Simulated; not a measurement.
# TiRh6, PBE: a self-consistent calculation at fixed positions

Program: an electronic-structure code (development build), plane waves with its own PAW datasets. The cell is a crystal's, with a point defect. It was generated, and needn't be a real material.

## Input

Lengths are in Å, energies in eV and positions fractional. Keys for the starting density, mixing and convergence are left out.

```yaml
crystal:
  lattice:
    - [3.720002, 0.006185, -3.91274]
    - [0.052421, 3.935479, 0.046236]
    - [3.698832, 0.098658, 3.891569]
  atoms:
    - { symbol: Ti, position: [0.505989, 0.990993, 0.493464], spin: 1, spin_axis: [0.35438, -0.87993, -0.31645] }
    - { symbol: Rh, position: [0.238875, 0.492097, 0.764497], spin: 1, spin_axis: [-0.54478, -0.47752, -0.68934] }
    - { symbol: Rh, position: [0.743076, 0.504436, 0.245278], spin: 1, spin_axis: [-0.82387, 0.56678, 0.00111] }
    - { symbol: Rh, position: [0.99724, 0.000224, 0.51976], spin: 1, spin_axis: [0.96234, 0.14115, 0.23235] }
    - { symbol: Rh, position: [0.477767, 0.980253, 0.995402], spin: 1, spin_axis: [0.772, -0.62366, -0.12277] }
    - { symbol: Rh, position: [0.244, 0.504312, 0.264117], spin: 1, spin_axis: [0.32123, -0.78801, -0.52522] }
    - { symbol: Rh, position: [0.753105, 0.499761, 0.74751], spin: 1, spin_axis: [-0.08029, 0.53305, -0.84227] }
kpoints:
  mp_grid: { grid: [4, 5, 4], shift: [0.0, 0.5, 0.0] }
magnetization:
  noncollinear: true
  spin_orbit: false
scf:
  occupations: { method: gaussian, width: 0.2688 }
hamiltonian:
  pseudopotentials: { kind: paw }
  xc: pbe
basis:
  ecutwfc: 420
```

## Result

- Free energy: -40917.3485 eV per cell, -5845.3355 eV per atom (its zero depends on the PAW datasets)
- Energy extrapolated to zero smearing: -40917.1867 eV per cell
- Valence electrons: 114
- k-points at the start of the run: 80
- Spin: spinor wavefunctions, with every site's spin moment under 0.01 μB

Electrons near each atom are the smooth valence density's integral over a sphere (radii in Å: Ti 1.40, Rh 1.40). The spheres may overlap, only waves up to 11 Å⁻¹ are summed, and the values aren't ionic charges.

| Atom | Electrons |
|---|---|
| Ti 1 | 11.08 |
| Rh 2 | 16.31 |
| Rh 3 | 16.25 |
| Rh 4 | 16.26 |
| Rh 5 | 16.26 |
| Rh 6 | 16.26 |
| Rh 7 | 16.27 |

Long-wave Fourier components of the smooth valence density, as its integral over the cell times exp(-iG·r), in electrons:

| h k l | d, Å | Re | Im |
|---|---|---|---|
| 1 0 0 | 5.392 | -8.62 | -1.35 |
| 0 0 1 | 5.359 | -9.62 | 1.79 |
| 0 1 0 | 3.933 | -16.9 | 2.13 |
| 1 0 -1 | 3.901 | -16.5 | -4.96 |
| 1 0 1 | 3.708 | -16.1 | 0.59 |
| 0 1 1 | 3.227 | -6.54 | 2.32 |
| 1 1 0 | 3.183 | -8.55 | -2.95 |
| 1 -1 0 | 3.172 | -7.79 | 0.78 |
| 0 1 -1 | 3.118 | -8.62 | -0.47 |
| 1 -1 -1 | 2.803 | -13.1 | -1.83 |
| 1 1 -1 | 2.738 | -12.7 | -2.51 |
| 1 1 1 | 2.736 | -12.4 | -2.90 |
| 2 0 0 | 2.696 | -12.9 | -0.04 |
| 0 0 2 | 2.680 | -12.6 | 1.31 |

This state isn't known to be the ground state.
